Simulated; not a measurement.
# Ru2NbSn, a composed functional: a self-consistent calculation at fixed positions

Program: an electronic-structure code (development build), plane waves with its own PAW datasets. The cell is a known structure type with other elements put in, then strained and with its atoms displaced. It was generated, and needn't be a real material.

## Input

Lengths are in Å, energies in eV and positions fractional. Keys for the starting density, mixing and convergence are left out.

```yaml
crystal:
  lattice:
    - [0.048979, 3.188934, 3.114645]
    - [3.323294, 0.015684, 3.14794]
    - [3.377997, 3.276932, -0.039019]
  atoms:
    - { symbol: Ru, position: [0.253963, 0.232092, 0.276675] }
    - { symbol: Ru, position: [0.754167, 0.746614, 0.748102] }
    - { symbol: Nb, position: [0.00832, 0.002657, 0.987335] }
    - { symbol: Sn, position: [0.504284, 0.500546, 0.491851] }
kpoints:
  mp_grid: { grid: [5, 5, 5], shift: [0.0, 0.5, 0.5] }
magnetization:
  spin_polarized: false
scf:
  occupations: { method: cold, width: 0.0209 }
  lower_state_search: "off"
hamiltonian:
  pseudopotentials: { kind: paw }
  xc: { exchange: r2scan, correlation: pbe }
basis:
  ecutwfc: 500
```

## Result

- Free energy: -22382.4856 eV per cell, -5595.6214 eV per atom (its zero depends on the PAW datasets)
- Energy extrapolated to zero smearing: -22382.4854 eV per cell
- Valence electrons: 59
- k-points at the start of the run: 63
- Spin: not polarised

Electrons near each atom are the smooth valence density's integral over a sphere (radii in Å: Ru 1.40, Nb 1.40, Sn 1.40). The spheres may overlap, only waves up to 11 Å⁻¹ are summed, and the values aren't ionic charges.

| Atom | Electrons |
|---|---|
| Ru 1 | 15.23 |
| Ru 2 | 15.22 |
| Nb 3 | 11.26 |
| Sn 4 | 12.44 |

Long-wave Fourier components of the smooth valence density, as its integral over the cell times exp(-iG·r), in electrons:

| h k l | d, Å | Re | Im |
|---|---|---|---|
| 0 0 1 | 3.801 | -3.41 | 0.35 |
| 1 1 1 | 3.738 | -0.30 | -0.15 |
| 0 1 0 | 3.719 | -0.26 | -0.04 |
| 1 0 0 | 3.666 | -1.32 | -0.17 |
| 0 1 1 | 3.325 | -4.82 | 1.14 |
| 1 0 1 | 3.223 | -4.58 | 2.57 |
| 1 1 0 | 3.150 | -4.70 | -1.61 |
| 1 1 2 | 2.352 | 25.7 | -0.77 |
| 1 0 -1 | 2.288 | 24.8 | -0.35 |
| 1 2 1 | 2.285 | 24.9 | 0.51 |
| 0 1 -1 | 2.279 | 24.6 | 1.25 |
| 1 -1 0 | 2.279 | 24.7 | -1.60 |
| 2 1 1 | 2.228 | 24.1 | -1.07 |
| 0 1 2 | 2.012 | -0.08 | -0.14 |

This state isn't known to be the ground state.
